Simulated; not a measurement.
# Ni2Cl2O2, a composed functional: a self-consistent calculation at fixed positions

Program: an electronic-structure code (development build), plane waves with its own PAW datasets. The cell is a known structure type with other elements put in, at an estimated volume. It was generated, and needn't be a real material.

## Input

Lengths are in Å, energies in eV and positions fractional. Keys for the starting density, mixing and convergence are left out.

```yaml
crystal:
  lattice:
    - [3.685799, 0.0, 0.0]
    - [0.0, 3.287071, 0.0]
    - [0.0, 0.0, 7.809225]
  atoms:
    - { symbol: Ni, position: [0.0, 0.5, 0.122], spin: 2.0 }
    - { symbol: Ni, position: [0.5, 0.0, 0.878], spin: 2.0 }
    - { symbol: Cl, position: [0.0, 0.0, 0.32] }
    - { symbol: Cl, position: [0.5, 0.5, 0.68] }
    - { symbol: O, position: [0.0, 0.0, 0.935] }
    - { symbol: O, position: [0.5, 0.5, 0.065] }
kpoints:
  mp_grid: { grid: [5, 6, 3], shift: [0, 0, 0] }
magnetization:
  spin_polarized: true
scf:
  occupations: { method: fermi_dirac }
hamiltonian:
  pseudopotentials: { kind: paw }
  xc:
    exchange: pbe
    correlation: pbe
    exx: { coeff: 0.147, omega: 0.274 }
basis:
  ecutwfc: 420
```

## Result

- Free energy: -14970.1677 eV per cell, -2495.0279 eV per atom (its zero depends on the PAW datasets)
- Energy extrapolated to zero smearing: -14970.1412 eV per cell
- Valence electrons: 62
- k-points at the start of the run: 24
- Spin: collinear
- Total spin moment of the cell: about 2.0 μB

Electrons near each atom are the smooth valence density's integral over a sphere (radii in Å: Ni 1.38, Cl 1.28, O 0.95). The spheres may overlap, only waves up to 11 Å⁻¹ are summed, and the values aren't ionic charges. The spin moments are the program's own, from other spheres that don't overlap.

| Atom | Electrons | Spin moment, μB |
|---|---|---|
| Ni 1 | 17.94 | 1.01 |
| Ni 2 | 17.94 | 1.01 |
| Cl 3 | 6.22 | 0.04 |
| Cl 4 | 6.22 | 0.04 |
| O 5 | 5.62 | -0.10 |
| O 6 | 5.62 | -0.10 |

Long-wave Fourier components of the smooth valence density, as its integral over the cell times exp(-iG·r), in electrons:

| h k l | d, Å | Re | Im |
|---|---|---|---|
| 0 0 1 | 7.809 | 29.7 | 0.00 |
| 0 0 2 | 3.905 | 1.98 | 0.00 |
| 1 0 1 | 3.333 | 0.00 | -22.8 |
| 1 0 -1 | 3.333 | 0.00 | 22.8 |
| 0 1 1 | 3.030 | 0.00 | 15.7 |
| 0 1 -1 | 3.030 | 0.00 | -15.7 |
| 1 0 2 | 2.680 | 0.00 | -15.0 |
| 1 0 -2 | 2.680 | 0.00 | 15.0 |
| 0 0 3 | 2.603 | -8.61 | 0.00 |
| 0 1 2 | 2.515 | 0.00 | 34.0 |
| 0 1 -2 | 2.515 | 0.00 | -34.0 |
| 1 1 0 | 2.453 | -11.7 | 0.00 |
| 1 -1 0 | 2.453 | -11.7 | 0.00 |
| 1 1 1 | 2.340 | -12.1 | 0.00 |

This state isn't known to be the ground state.
